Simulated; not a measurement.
# O6Ba2Te2, a composed functional: a self-consistent calculation at fixed positions

Program: an electronic-structure code (development build), plane waves with its own PAW datasets. The cell is a known structure type with other elements put in, at an estimated volume, with no exact symmetry. It was generated, and needn't be a real material.

## Input

Lengths are in Å, energies in eV and positions fractional. Keys for the starting density, mixing and convergence are left out.

```yaml
crystal:
  lattice:
    - [4.54340452, 0.00187614, -0.04268412]
    - [0.00240764, 5.91718948, 0.09400521]
    - [-2.02974793, 0.10698546, 6.7777655]
  atoms:
    - { symbol: O, position: [0.183029, 0.017004, 0.332119] }
    - { symbol: O, position: [0.824741, 0.511985, 0.675345] }
    - { symbol: O, position: [0.818446, 0.984258, 0.670946] }
    - { symbol: O, position: [0.178298, 0.487708, 0.308986] }
    - { symbol: O, position: [0.648416, 0.247388, 0.110108] }
    - { symbol: O, position: [0.350841, 0.748362, 0.900054] }
    - { symbol: Ba, position: [0.335234, 0.256595, 0.693917] }
    - { symbol: Ba, position: [0.675354, 0.740792, 0.305314] }
    - { symbol: Te, position: [0.055694, 0.240652, 0.145771] }
    - { symbol: Te, position: [0.917511, 0.740795, 0.840926] }
kpoints:
  mp_grid: { grid: [4, 3, 3], shift: [0.0, 0.5, 0.5] }
magnetization:
  spin_polarized: false
scf:
  occupations: { method: fermi_dirac, width: 0.0579 }
  lower_state_search: "off"
hamiltonian:
  pseudopotentials: { kind: paw }
  xc: { exchange: rpw86, correlation: lyp }
basis:
  ecutwfc: 420
```

## Result

- Free energy: -29503.0673 eV per cell, -2950.3067 eV per atom (its zero depends on the PAW datasets)
- Energy extrapolated to zero smearing: -29503.0673 eV per cell
- Valence electrons: 88
- k-points at the start of the run: 19
- Spin: not polarised

Electrons near each atom are the smooth valence density's integral over a sphere (radii in Å: O 0.95, Ba 1.40, Te 1.40). The spheres may overlap, only waves up to 11 Å⁻¹ are summed, and the values aren't ionic charges.

| Atom | Electrons |
|---|---|
| O 1 | 5.79 |
| O 2 | 5.83 |
| O 3 | 5.78 |
| O 4 | 5.75 |
| O 5 | 5.79 |
| O 6 | 5.71 |
| Ba 7 | 7.33 |
| Ba 8 | 7.34 |
| Te 9 | 15.18 |
| Te 10 | 15.14 |

Long-wave Fourier components of the smooth valence density, as the integral over the cell of the density times exp(-iG·r), in electrons:

| h k l | d, Å | Re | Im |
|---|---|---|---|
| 0 0 1 | 6.756 | 9.50 | 0.15 |
| 0 1 0 | 5.915 | -0.68 | -0.05 |
| 0 1 1 | 4.522 | -17.3 | -1.40 |
| 0 1 -1 | 4.382 | 16.1 | 0.27 |
| 1 0 0 | 4.340 | 18.5 | 1.86 |
| 1 0 -1 | 4.271 | 15.7 | 0.38 |
| 1 1 0 | 3.516 | -10.2 | -0.91 |
| 1 -1 0 | 3.482 | 9.91 | 0.02 |
| 1 -1 -1 | 3.480 | -20.9 | 0.83 |
| 1 1 -1 | 3.446 | 20.4 | 1.26 |
| 0 0 2 | 3.378 | -22.2 | -1.24 |
| 1 0 1 | 3.241 | -7.54 | -0.05 |
| 1 0 -2 | 3.157 | -18.0 | -0.01 |
| 0 1 2 | 2.974 | -27.4 | -1.31 |

This state isn't known to be the ground state.
